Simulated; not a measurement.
# Te2Ni6O12Ir, a composed functional +U: a self-consistent calculation at fixed positions

Program: an electronic-structure code (development build), plane waves with its own PAW datasets. The cell is a crystal's, with a point defect. It was generated, and needn't be a real material.

## Input

Lengths are in Å, energies in eV and positions fractional. Keys for the starting density, mixing and convergence are left out.

```yaml
crystal:
  lattice:
    - [7.579814, 4.321747, -0.049424]
    - [-2.644599, 4.52612, 0.079256]
    - [-2.643411, 1.59162, 4.757196]
  atoms:
    - { symbol: Te, position: [0.078802, 0.769046, 0.454087], spin: 0.0 }
    - { symbol: Te, position: [0.577248, 0.279541, 0.453578], spin: 0.0 }
    - { symbol: Ni, position: [0.328754, 0.040524, 0.94209], spin: 2.0 }
    - { symbol: Ni, position: [0.823375, 0.53179, 0.918074], spin: -2.0 }
    - { symbol: Ni, position: [0.174548, 0.462695, 0.060928], spin: 2.0 }
    - { symbol: Ni, position: [0.696427, 0.955044, 0.087216], spin: -2.0 }
    - { symbol: O, position: [0.231665, 0.012929, 0.248506], spin: 0.0 }
    - { symbol: O, position: [0.70317, 0.541091, 0.239701], spin: 0.0 }
    - { symbol: O, position: [0.373704, 0.584126, 0.235208], spin: 0.0 }
    - { symbol: O, position: [0.884632, 0.048432, 0.265216], spin: 0.0 }
    - { symbol: O, position: [0.028449, 0.54198, 0.232902], spin: 0.0 }
    - { symbol: O, position: [0.533317, 0.027785, 0.234955], spin: 0.0 }
    - { symbol: Ni, position: [0.422897, 0.724088, 0.543201], spin: 2.0 }
    - { symbol: Ni, position: [0.9235, 0.218372, 0.55313], spin: -2.0 }
    - { symbol: O, position: [0.274607, 0.458232, 0.766219], spin: 0.0 }
    - { symbol: O, position: [0.778103, 0.989525, 0.746446], spin: 0.0 }
    - { symbol: O, position: [0.117294, 0.933322, 0.734626], spin: 0.0 }
    - { symbol: O, position: [0.629084, 0.430918, 0.748043], spin: 0.0 }
    - { symbol: O, position: [0.478191, 0.958459, 0.772166], spin: 0.0 }
    - { symbol: O, position: [0.969772, 0.458483, 0.739443], spin: 0.0 }
    - { symbol: Ir, position: [0.261285, 0.109503, 0.505711], spin: 1.0 }
kpoints:
  mp_grid: { grid: [2, 4, 4], shift: [0.0, 0.5, 0.5] }
magnetization:
  spin_polarized: true
scf:
  occupations: { method: fermi_dirac }
hamiltonian:
  pseudopotentials: { kind: paw }
  xc:
    exchange: { pbe: { weight: 1.0, kappa: 0.477, mu: 0.1642 } }
    correlation: { pbe: { weight: 1.0, beta: 0.0874 } }
  hubbard:
    projectors: all-electron-ortho-atomic
    sites:
      - { species: Ir, l: d, u_eff: 3.39 }
      - { species: Ni, l: d, u_eff: 1.13 }
basis:
  ecutwfc: 420
```

## Result

- Free energy: -67216.4287 eV per cell, -3200.7823 eV per atom (its zero depends on the PAW datasets)
- Energy extrapolated to zero smearing: -67216.2975 eV per cell
- Valence electrons: 229
- k-points at the start of the run: 16
- Spin: collinear

Electrons near each atom are the smooth valence density's integral over a sphere (radii in Å: Te 1.40, Ni 1.38, O 0.95, Ir 1.40). The spheres may overlap, only waves up to 11 Å⁻¹ are summed, and the values aren't ionic charges. The spin moments are the program's own, from other spheres that don't overlap.

| Atom | Electrons | Spin moment, μB |
|---|---|---|
| Te 1 | 14.85 | 0.00 |
| Te 2 | 14.61 | 0.00 |
| Ni 3 | 18.32 | 1.04 |
| Ni 4 | 17.57 | -1.46 |
| Ni 5 | 18.28 | 1.13 |
| Ni 6 | 18.00 | -1.40 |
| O 7 | 6.01 | 0.09 |
| O 8 | 5.72 | -0.12 |
| O 9 | 5.65 | 0.13 |
| O 10 | 5.73 | -0.12 |
| O 11 | 5.64 | -0.03 |
| O 12 | 5.60 | 0.06 |
| Ni 13 | 17.96 | 1.35 |
| Ni 14 | 17.94 | -1.43 |
| O 15 | 5.67 | 0.12 |
| O 16 | 5.68 | -0.15 |
| O 17 | 5.76 | -0.01 |
| O 18 | 5.64 | -0.06 |
| O 19 | 5.71 | 0.07 |
| O 20 | 5.66 | -0.06 |
| Ir 21 | 17.54 | -0.03 |

Long-wave Fourier components of the smooth valence density, as its integral over the cell times exp(-iG·r), in electrons:

| h k l | d, Å | Re | Im |
|---|---|---|---|
| 1 0 0 | 8.310 | 0.16 | -14.3 |
| 1 0 -1 | 4.766 | 0.63 | 9.06 |
| 0 0 1 | 4.707 | -8.78 | 2.19 |
| 0 1 1 | 4.638 | -6.17 | 3.71 |
| 0 1 0 | 4.521 | 10.3 | -6.87 |
| 1 -1 -1 | 4.338 | -13.7 | 6.57 |
| 1 1 0 | 4.239 | -13.7 | -14.1 |
| 2 0 0 | 4.155 | -19.7 | 9.43 |
| 1 1 1 | 3.813 | -29.7 | 16.3 |
| 1 -1 0 | 3.749 | -26.2 | -0.47 |
| 2 0 -1 | 3.729 | -22.1 | -7.23 |
| 1 0 1 | 3.647 | -0.13 | 12.5 |
| 2 -1 -1 | 3.357 | 4.54 | 5.26 |
| 2 1 0 | 3.308 | -7.96 | 13.0 |

A later search on this cell and these settings reached a state 2.3 meV per atom lower, so the state above isn't the ground state.
